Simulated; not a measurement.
# Mn2P2Rb2, LDA: a self-consistent calculation at fixed positions

Program: an electronic-structure code (development build), plane waves with its own PAW datasets. The cell matches entry 1521903 of the Crystallography Open Database, at 0.965 times its volume per atom.

## Input

Lengths are in Å, energies in eV and positions fractional. Keys for the starting density, mixing and convergence are left out.

```yaml
crystal:
  lattice:
    - [4.21585298, 0.0, 0.0]
    - [0.0, 4.21585298, 0.0]
    - [0.0, 0.0, 7.86148863]
  symmetry: { detect: false, time_reversal: true }
  atoms:
    - { symbol: Mn, position: [0.0, 0.0, 0.0], spin: 4.5 }
    - { symbol: Mn, position: [0.5, 0.5, 0.0], spin: 4.5 }
    - { symbol: P, position: [0.0, 0.5, 0.1764] }
    - { symbol: P, position: [0.5, 0.0, 0.8236] }
    - { symbol: Rb, position: [0.0, 0.5, 0.6414] }
    - { symbol: Rb, position: [0.5, 0.0, 0.3586] }
kpoints:
  mp_grid: { grid: [4, 4, 3], shift: [0.5, 0.5, 0.5] }
magnetization:
  spin_polarized: true
scf:
  occupations: { method: fermi_dirac }
  lower_state_search: standard
hamiltonian:
  pseudopotentials: { kind: paw }
  xc: lda
basis:
  ecutwfc: 420
```

## Result

- Free energy: -15477.4007 eV per cell, -2579.5668 eV per atom (its zero depends on the PAW datasets)
- Energy extrapolated to zero smearing: -15477.3934 eV per cell
- Valence electrons: 58
- k-points at the start of the run: 24
- Spin: collinear
- Total spin moment of the cell: about 0.0 μB

Electrons near each atom are the smooth valence density's integral over a sphere (radii in Å: Mn 1.40, P 1.39, Rb 1.40). The spheres may overlap, only waves up to 11 Å⁻¹ are summed, and the values aren't ionic charges. The spin moments are the program's own, from other spheres that don't overlap.

| Atom | Electrons | Spin moment, μB |
|---|---|---|
| Mn 1 | 14.26 | 3.45 |
| Mn 2 | 14.26 | -3.45 |
| P 3 | 4.54 | 0.00 |
| P 4 | 4.54 | 0.00 |
| Rb 5 | 7.49 | 0.00 |
| Rb 6 | 7.49 | 0.00 |

Long-wave Fourier components of the smooth valence density, as its integral over the cell times exp(-iG·r), in electrons:

| h k l | d, Å | Re | Im |
|---|---|---|---|
| 0 0 1 | 7.862 | 22.3 | 0.00 |
| 0 0 2 | 3.931 | 17.9 | 0.00 |
| 0 1 1 | 3.715 | 0.00 | -3.33 |
| 0 1 -1 | 3.715 | 0.00 | 3.33 |
| 1 0 1 | 3.715 | 0.00 | 3.33 |
| 1 0 -1 | 3.715 | 0.00 | -3.33 |
| 1 1 0 | 2.981 | 8.71 | 0.00 |
| 1 -1 0 | 2.981 | 8.71 | 0.00 |
| 0 1 2 | 2.875 | 0.00 | 10.2 |
| 0 1 -2 | 2.875 | 0.00 | -10.2 |
| 1 0 2 | 2.875 | 0.00 | -10.2 |
| 1 0 -2 | 2.875 | 0.00 | 10.2 |
| 1 1 1 | 2.787 | 23.3 | 0.00 |
| 1 1 -1 | 2.787 | 23.3 | 0.00 |

This state isn't known to be the ground state.
